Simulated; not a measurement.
# In8V4, r2SCAN: a self-consistent calculation at fixed positions

Program: an electronic-structure code (development build), plane waves with its own PAW datasets. The cell is a known structure type with other elements put in, at an estimated volume. It was generated, and needn't be a real material.

## Input

Lengths are in Å, energies in eV and positions fractional. Keys for the starting density, mixing and convergence are left out.

```yaml
crystal:
  lattice:
    - [6.88149, 0.0, 0.0]
    - [0.0, 3.743973, 0.0]
    - [0.0, 0.0, 9.31057]
  atoms:
    - { symbol: In, position: [0.865, 0.25, 0.0407] }
    - { symbol: In, position: [0.635, 0.75, 0.5407] }
    - { symbol: In, position: [0.365, 0.25, 0.4593] }
    - { symbol: In, position: [0.135, 0.75, 0.9593] }
    - { symbol: V, position: [0.2498, 0.25, 0.1716] }
    - { symbol: V, position: [0.2502, 0.75, 0.6716] }
    - { symbol: V, position: [0.7498, 0.25, 0.3284] }
    - { symbol: V, position: [0.7502, 0.75, 0.8284] }
    - { symbol: In, position: [0.9369, 0.25, 0.6319] }
    - { symbol: In, position: [0.5631, 0.75, 0.1319] }
    - { symbol: In, position: [0.4369, 0.25, 0.8681] }
    - { symbol: In, position: [0.0631, 0.75, 0.3681] }
kpoints:
  mp_grid: { grid: [3, 5, 2], shift: [0.0, 0.5, 0.5] }
magnetization:
  spin_polarized: false
scf:
  occupations: { method: gaussian, width: 0.0182 }
  lower_state_search: "off"
hamiltonian:
  pseudopotentials: { kind: paw }
  xc: r2scan
basis:
  ecutwfc: 500
```

## Result

- Free energy: -56556.6616 eV per cell, -4713.0551 eV per atom (its zero depends on the PAW datasets)
- Energy extrapolated to zero smearing: -56556.6613 eV per cell
- Valence electrons: 156
- k-points at the start of the run: 6
- Spin: not polarised

Electrons near each atom are the smooth valence density's integral over a sphere (radii in Å: In 1.40, V 1.40). The spheres may overlap, only waves up to 11 Å⁻¹ are summed, and the values aren't ionic charges.

| Atom | Electrons |
|---|---|
| In 1 | 11.72 |
| In 2 | 11.72 |
| In 3 | 11.72 |
| In 4 | 11.72 |
| V 5 | 11.92 |
| V 6 | 11.92 |
| V 7 | 11.92 |
| V 8 | 11.92 |
| In 9 | 11.59 |
| In 10 | 11.59 |
| In 11 | 11.59 |
| In 12 | 11.59 |

Long-wave Fourier components of the smooth valence density, as its integral over the cell times exp(-iG·r), in electrons:

| h k l | d, Å | Re | Im |
|---|---|---|---|
| 1 0 1 | 5.534 | 0.77 | 0.00 |
| 1 0 -1 | 5.534 | 0.77 | 0.00 |
| 0 0 2 | 4.655 | 8.20 | 0.00 |
| 1 0 2 | 3.856 | -4.92 | 0.00 |
| 1 0 -2 | 3.856 | 4.92 | 0.00 |
| 0 1 1 | 3.474 | -15.8 | 0.00 |
| 0 1 -1 | 3.474 | 15.8 | 0.00 |
| 2 0 0 | 3.441 | -16.9 | 0.00 |
| 2 0 1 | 3.227 | -8.88 | 0.00 |
| 2 0 -1 | 3.227 | 8.88 | 0.00 |
| 1 1 1 | 3.101 | -1.53 | 0.00 |
| 1 1 -1 | 3.101 | -1.53 | 0.00 |
| 1 -1 1 | 3.101 | 1.53 | 0.00 |
| 1 -1 -1 | 3.101 | 1.53 | 0.00 |

This state isn't known to be the ground state.
